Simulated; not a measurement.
# Ge2I2F12, PBE: a self-consistent calculation at fixed positions

Program: an electronic-structure code (development build), plane waves with its own PAW datasets. The cell is a known structure type with other elements put in, then strained and with its atoms displaced. It was generated, and needn't be a real material.

## Input

Lengths are in Å, energies in eV and positions fractional. Keys for the starting density, mixing and convergence are left out.

```yaml
crystal:
  lattice:
    - [6.96625, 0.071268, 0.085692]
    - [0.056592, 5.695762, -0.210865]
    - [-2.942109, -0.287037, 6.876535]
  atoms:
    - { symbol: Ge, position: [0.743196, 0.032567, 0.243998] }
    - { symbol: Ge, position: [0.256893, 0.967828, 0.748932] }
    - { symbol: I, position: [0.749876, 0.489244, 0.742765] }
    - { symbol: I, position: [0.253551, 0.519899, 0.252125] }
    - { symbol: F, position: [0.681366, 0.20461, 0.916508] }
    - { symbol: F, position: [0.825525, 0.219505, 0.588611] }
    - { symbol: F, position: [0.323778, 0.795601, 0.084908] }
    - { symbol: F, position: [0.182779, 0.798098, 0.416031] }
    - { symbol: F, position: [0.920602, 0.688475, 0.036088] }
    - { symbol: F, position: [0.583607, 0.682248, 0.465944] }
    - { symbol: F, position: [0.081068, 0.308697, 0.975702] }
    - { symbol: F, position: [0.425525, 0.313363, 0.524251] }
    - { symbol: F, position: [0.516133, 0.684537, 0.808715] }
    - { symbol: F, position: [0.988336, 0.683278, 0.687525] }
    - { symbol: F, position: [0.486843, 0.309586, 0.188768] }
    - { symbol: F, position: [0.00902, 0.314046, 0.30893] }
kpoints:
  mp_grid: { grid: [3, 3, 3], shift: [0.0, 0.5, 0.0] }
magnetization:
  spin_polarized: false
scf:
  occupations: { method: fermi_dirac }
  lower_state_search: "off"
hamiltonian:
  pseudopotentials: { kind: paw }
  xc: pbe
basis:
  ecutwfc: 420
```

## Result

- Free energy: -33303.5403 eV per cell, -2081.4713 eV per atom (its zero depends on the PAW datasets)
- Energy extrapolated to zero smearing: -33303.4247 eV per cell
- Valence electrons: 146
- k-points at the start of the run: 14
- Spin: not polarised

Electrons near each atom are the smooth valence density's integral over a sphere (radii in Å: Ge 1.40, I 1.40, F 0.96). The spheres may overlap, only waves up to 11 Å⁻¹ are summed, and the values aren't ionic charges.

| Atom | Electrons |
|---|---|
| Ge 1 | 12.01 |
| Ge 2 | 12.00 |
| I 3 | 14.69 |
| I 4 | 14.63 |
| F 5 | 6.59 |
| F 6 | 6.66 |
| F 7 | 6.60 |
| F 8 | 6.64 |
| F 9 | 6.61 |
| F 10 | 6.61 |
| F 11 | 6.61 |
| F 12 | 6.61 |
| F 13 | 6.64 |
| F 14 | 6.62 |
| F 15 | 6.63 |
| F 16 | 6.61 |

Long-wave Fourier components of the smooth valence density, as its integral over the cell times exp(-iG·r), in electrons:

| h k l | d, Å | Re | Im |
|---|---|---|---|
| 0 0 1 | 6.898 | -0.36 | -0.84 |
| 1 0 0 | 6.438 | -1.40 | 0.48 |
| 1 0 -1 | 5.982 | 19.0 | -0.41 |
| 0 1 0 | 5.683 | -17.7 | 0.30 |
| 0 1 -1 | 4.556 | 9.02 | 0.01 |
| 1 -1 0 | 4.282 | -16.3 | -0.75 |
| 1 1 0 | 4.239 | 14.8 | -1.34 |
| 1 1 -1 | 4.238 | -49.9 | 1.95 |
| 0 1 1 | 4.234 | -4.84 | -0.56 |
| 1 -1 -1 | 4.011 | -47.8 | 1.60 |
| 1 0 1 | 4.005 | -10.3 | 0.41 |
| 1 0 -2 | 3.681 | -0.94 | 1.04 |
| 2 0 -1 | 3.468 | 0.62 | 0.32 |
| 0 0 2 | 3.449 | -25.8 | -2.22 |

This state isn't known to be the ground state.
